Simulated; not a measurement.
# SrVO2, ωPBEh: a self-consistent calculation at fixed positions

Program: an electronic-structure code (development build), plane waves with its own PAW datasets. The cell is a known structure type with other elements put in, at an estimated volume. It was generated, and needn't be a real material.

## Input

Lengths are in Å, energies in eV and positions fractional. Keys for the starting density, mixing and convergence are left out.

```yaml
crystal:
  lattice:
    - [4.070251, 0.0, 0.0]
    - [0.0, 4.070251, 0.0]
    - [0.0, 0.0, 3.543748]
  atoms:
    - { symbol: Sr, position: [0.5, 0.5, 0.5] }
    - { symbol: V, position: [0.0, 0.0, 0.0], spin: 2.0 }
    - { symbol: O, position: [0.5, 0.0, 0.0] }
    - { symbol: O, position: [0.0, 0.5, 0.0] }
kpoints:
  mp_grid: { grid: [5, 5, 5], shift: [0, 0, 0] }
magnetization:
  spin_polarized: true
scf:
  occupations: { method: fermi_dirac, width: 0.012 }
hamiltonian:
  pseudopotentials: { kind: paw }
  xc: wpbeh
basis:
  ecutwfc: 420
```

## Result

- Free energy: -7597.6153 eV per cell, -1899.4038 eV per atom (its zero depends on the PAW datasets)
- Energy extrapolated to zero smearing: -7597.6152 eV per cell
- Valence electrons: 35
- k-points at the start of the run: 18
- Spin: collinear
- Total spin moment of the cell: about 3.0 μB

Electrons near each atom are the smooth valence density's integral over a sphere (radii in Å: Sr 1.40, V 1.40, O 0.95). The spheres may overlap, only waves up to 11 Å⁻¹ are summed, and the values aren't ionic charges. The spin moments are the program's own, from other spheres that don't overlap.

| Atom | Electrons | Spin moment, μB |
|---|---|---|
| Sr 1 | 8.06 | 0.02 |
| V 2 | 12.36 | 1.91 |
| O 3 | 5.73 | 0.02 |
| O 4 | 5.73 | 0.02 |

Long-wave Fourier components of the smooth valence density, as its integral over the cell times exp(-iG·r), in electrons:

| h k l | d, Å | Re | Im |
|---|---|---|---|
| 0 1 0 | 4.070 | 3.64 | 0.00 |
| 1 0 0 | 4.070 | 3.64 | 0.00 |
| 0 0 1 | 3.544 | 13.6 | 0.00 |
| 1 1 0 | 2.878 | 3.62 | 0.00 |
| 1 -1 0 | 2.878 | 3.62 | 0.00 |
| 0 1 1 | 2.673 | 11.6 | 0.00 |
| 0 1 -1 | 2.673 | 11.6 | 0.00 |
| 1 0 1 | 2.673 | 11.6 | 0.00 |
| 1 0 -1 | 2.673 | 11.6 | 0.00 |
| 1 1 1 | 2.234 | -3.48 | 0.00 |
| 1 1 -1 | 2.234 | -3.48 | 0.00 |
| 1 -1 1 | 2.234 | -3.48 | 0.00 |
| 1 -1 -1 | 2.234 | -3.48 | 0.00 |
| 0 2 0 | 2.035 | 14.7 | 0.00 |

This state isn't known to be the ground state. A hybrid can settle in a wrong state on a partly filled d or f shell, so these values are doubtful.
